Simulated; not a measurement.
# Mg4B2, PBEsol: a self-consistent calculation at fixed positions

Program: an electronic-structure code (development build), plane waves with its own PAW datasets. The cell is a known structure type with other elements put in, at an estimated volume. It was generated, and needn't be a real material.

## Input

Lengths are in Å, energies in eV and positions fractional. Keys for the starting density, mixing and convergence are left out.

```yaml
crystal:
  lattice:
    - [4.892192, 0.0, 0.0]
    - [0.0, 5.346084, 0.0]
    - [0.0, 0.0, 3.242414]
  atoms:
    - { symbol: Mg, position: [0.25, 0.34489, 0.0] }
    - { symbol: Mg, position: [0.75, 0.65511, 0.0] }
    - { symbol: Mg, position: [0.75, 0.15511, 0.5] }
    - { symbol: Mg, position: [0.25, 0.84489, 0.5] }
    - { symbol: B, position: [0.0, 0.0, 0.0] }
    - { symbol: B, position: [0.5, 0.5, 0.5] }
kpoints:
  mp_grid: { grid: [4, 4, 6], shift: [0.5, 0.5, 0.0] }
magnetization:
  spin_polarized: false
scf:
  occupations: { method: fermi_dirac }
  lower_state_search: "off"
hamiltonian:
  pseudopotentials: { kind: paw }
  xc: pbesol
basis:
  ecutwfc: 420
```

## Result

- Free energy: -7949.8828 eV per cell, -1324.9805 eV per atom (its zero depends on the PAW datasets)
- Energy extrapolated to zero smearing: -7949.8295 eV per cell
- Valence electrons: 46
- k-points at the start of the run: 16
- Spin: not polarised

Electrons near each atom are the smooth valence density's integral over a sphere (radii in Å: Mg 1.40, B 1.15). The spheres may overlap, only waves up to 11 Å⁻¹ are summed, and the values aren't ionic charges.

| Atom | Electrons |
|---|---|
| Mg 1 | 9.40 |
| Mg 2 | 9.40 |
| Mg 3 | 9.40 |
| Mg 4 | 9.40 |
| B 5 | 2.82 |
| B 6 | 2.82 |

Long-wave Fourier components of the smooth valence density, as its integral over the cell times exp(-iG·r), in electrons:

| h k l | d, Å | Re | Im |
|---|---|---|---|
| 1 1 0 | 3.609 | 3.88 | 0.00 |
| 1 -1 0 | 3.609 | 3.88 | 0.00 |
| 0 1 1 | 2.772 | -12.7 | 0.00 |
| 0 1 -1 | 2.772 | -12.7 | 0.00 |
| 1 0 1 | 2.703 | 2.42 | 0.00 |
| 1 0 -1 | 2.703 | 2.42 | 0.00 |
| 0 2 0 | 2.673 | -7.76 | 0.00 |
| 2 0 0 | 2.446 | -24.1 | 0.00 |
| 1 1 1 | 2.412 | -21.1 | 0.00 |
| 1 1 -1 | 2.412 | -21.1 | 0.00 |
| 1 -1 1 | 2.412 | 21.1 | 0.00 |
| 1 -1 -1 | 2.412 | 21.1 | 0.00 |
| 1 2 0 | 2.346 | 23.4 | 0.00 |
| 1 -2 0 | 2.346 | -23.4 | 0.00 |

This state isn't known to be the ground state.
